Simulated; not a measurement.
# Sc4Tl2Sb2, r2SCAN: a self-consistent calculation at fixed positions

Program: an electronic-structure code (development build), plane waves with its own PAW datasets. The cell is a known structure type with other elements put in, at an estimated volume, with no exact symmetry. It was generated, and needn't be a real material.

## Input

Lengths are in Å, energies in eV and positions fractional. Keys for the starting density, mixing and convergence are left out.

```yaml
crystal:
  lattice:
    - [4.73765285, 3.77489117, 0.10765504]
    - [4.73233526, -3.76819506, -0.01751876]
    - [-0.05421952, -0.09482426, -5.7804089]
  atoms:
    - { symbol: Sc, position: [0.682084, 0.001904, 0.836182] }
    - { symbol: Sc, position: [0.288359, 0.007684, 0.265732] }
    - { symbol: Sc, position: [0.942642, 0.706855, 0.248047] }
    - { symbol: Sc, position: [0.934208, 0.325738, 0.726083] }
    - { symbol: Tl, position: [0.47097, 0.520891, 0.005907] }
    - { symbol: Tl, position: [0.475901, 0.524261, 0.481342] }
    - { symbol: Sb, position: [0.257882, 0.806776, 0.730248] }
    - { symbol: Sb, position: [0.760582, 0.257884, 0.271734] }
kpoints:
  mp_grid: { grid: [3, 3, 3], shift: [0.0, 0.0, 0.0] }
magnetization:
  spin_polarized: false
scf:
  occupations: { method: fermi_dirac }
  lower_state_search: "off"
hamiltonian:
  pseudopotentials: { kind: paw }
  xc: r2scan
basis:
  ecutwfc: 500
```

## Result

- Free energy: -44473.2542 eV per cell, -5559.1568 eV per atom (its zero depends on the PAW datasets)
- Energy extrapolated to zero smearing: -44473.1116 eV per cell
- Valence electrons: 100
- k-points at the start of the run: 14
- Spin: not polarised

Electrons near each atom are the smooth valence density's integral over a sphere (radii in Å: Sc 1.40, Tl 1.40, Sb 1.40). The spheres may overlap, only waves up to 11 Å⁻¹ are summed, and the values aren't ionic charges.

| Atom | Electrons |
|---|---|
| Sc 1 | 9.43 |
| Sc 2 | 9.37 |
| Sc 3 | 9.35 |
| Sc 4 | 9.43 |
| Tl 5 | 11.73 |
| Tl 6 | 11.81 |
| Sb 7 | 13.46 |
| Sb 8 | 13.45 |

Long-wave Fourier components of the smooth valence density, as its integral over the cell times exp(-iG·r), in electrons:

| h k l | d, Å | Re | Im |
|---|---|---|---|
| 1 0 0 | 5.901 | -10.0 | 2.83 |
| 0 1 0 | 5.896 | -5.82 | 2.42 |
| 0 0 1 | 5.777 | -0.63 | -2.99 |
| 1 1 0 | 4.734 | 31.1 | -7.51 |
| 1 0 -1 | 4.208 | -10.2 | 4.76 |
| 0 1 1 | 4.156 | -3.40 | 4.43 |
| 0 1 -1 | 4.098 | 10.1 | -2.01 |
| 1 0 1 | 4.053 | 4.89 | 2.54 |
| 1 -1 0 | 3.770 | -13.9 | -1.06 |
| 1 1 -1 | 3.696 | -7.19 | 5.11 |
| 1 1 1 | 3.628 | -0.60 | 7.82 |
| 1 -1 -1 | 3.206 | 20.7 | 10.9 |
| 1 -1 1 | 3.111 | -16.4 | -3.89 |
| 2 0 0 | 2.950 | -5.39 | 13.4 |

This state isn't known to be the ground state.
